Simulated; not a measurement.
# Bi4Se4S4P, r2SCAN: a self-consistent calculation at fixed positions

Program: an electronic-structure code (development build), plane waves with its own PAW datasets. The cell is a crystal's, with a point defect. It was generated, and needn't be a real material.

## Input

Lengths are in Å, energies in eV and positions fractional. Keys for the starting density, mixing and convergence are left out.

```yaml
crystal:
  lattice:
    - [7.80685, 0.005074, -0.002848]
    - [0.006088, 9.361982, 0.004201]
    - [-0.001394, 0.001714, 3.818792]
  atoms:
    - { symbol: Bi, position: [0.13102, 0.1288, 0.231601] }
    - { symbol: Bi, position: [0.855509, 0.859183, 0.756891] }
    - { symbol: Bi, position: [0.621582, 0.366496, 0.234823] }
    - { symbol: Bi, position: [0.385943, 0.623848, 0.735595] }
    - { symbol: Se, position: [0.488325, 0.811231, 0.227918] }
    - { symbol: Se, position: [0.529289, 0.180608, 0.785698] }
    - { symbol: Se, position: [0.994639, 0.691819, 0.253118] }
    - { symbol: Se, position: [0.024841, 0.311499, 0.745867] }
    - { symbol: S, position: [0.823135, 0.042837, 0.282631] }
    - { symbol: S, position: [0.146047, 0.953074, 0.714615] }
    - { symbol: S, position: [0.313963, 0.477628, 0.271264] }
    - { symbol: S, position: [0.66649, 0.535345, 0.768832] }
    - { symbol: P, position: [0.571531, 0.870934, 0.726829] }
kpoints:
  mp_grid: { grid: [3, 2, 5], shift: [0.5, 0.5, 0.5] }
magnetization:
  spin_polarized: true
scf:
  occupations: { method: gaussian, width: 0.0391 }
hamiltonian:
  pseudopotentials: { kind: paw }
  xc: r2scan
total_charge: 1
basis:
  ecutwfc: 500
```

## Result

- Free energy: -75941.5118 eV per cell, -5841.6548 eV per atom (its zero depends on the PAW datasets)
- Energy extrapolated to zero smearing: -75941.5096 eV per cell
- Valence electrons: 152
- k-points at the start of the run: 15
- Spin: collinear
- Total spin moment of the cell: about 0.6 μB

Electrons near each atom are the smooth valence density's integral over a sphere (radii in Å: Bi 1.40, Se 1.40, S 1.32, P 1.39). The spheres may overlap, only waves up to 11 Å⁻¹ are summed, and the values aren't ionic charges. The spin moments are the program's own, from other spheres that don't overlap.

| Atom | Electrons | Spin moment, μB |
|---|---|---|
| Bi 1 | 12.86 | 0.03 |
| Bi 2 | 13.16 | 0.00 |
| Bi 3 | 12.90 | 0.00 |
| Bi 4 | 13.18 | 0.00 |
| Se 5 | 15.65 | 0.00 |
| Se 6 | 14.99 | 0.02 |
| Se 7 | 14.91 | 0.09 |
| Se 8 | 14.93 | 0.15 |
| S 9 | 5.44 | 0.00 |
| S 10 | 5.50 | 0.10 |
| S 11 | 5.54 | 0.01 |
| S 12 | 5.61 | 0.01 |
| P 13 | 5.42 | 0.01 |

Long-wave Fourier components of the smooth valence density, as its integral over the cell times exp(-iG·r), in electrons:

| h k l | d, Å | Re | Im |
|---|---|---|---|
| 0 1 0 | 9.362 | 2.98 | 4.24 |
| 1 0 0 | 7.807 | -5.15 | 3.11 |
| 1 1 0 | 6.000 | 6.58 | 0.63 |
| 1 -1 0 | 5.992 | 9.86 | 6.03 |
| 0 2 0 | 4.681 | -26.6 | 1.81 |
| 1 2 0 | 4.017 | -21.7 | -2.63 |
| 1 -2 0 | 4.012 | 18.0 | -0.92 |
| 2 0 0 | 3.903 | 41.1 | -9.29 |
| 0 0 1 | 3.819 | 3.54 | 2.59 |
| 2 1 0 | 3.604 | -33.2 | -0.43 |
| 2 -1 0 | 3.601 | 32.4 | -4.54 |
| 0 1 1 | 3.537 | 13.8 | -1.61 |
| 0 1 -1 | 3.535 | -11.0 | -3.58 |
| 1 0 -1 | 3.431 | -0.65 | 4.11 |

This state isn't known to be the ground state.
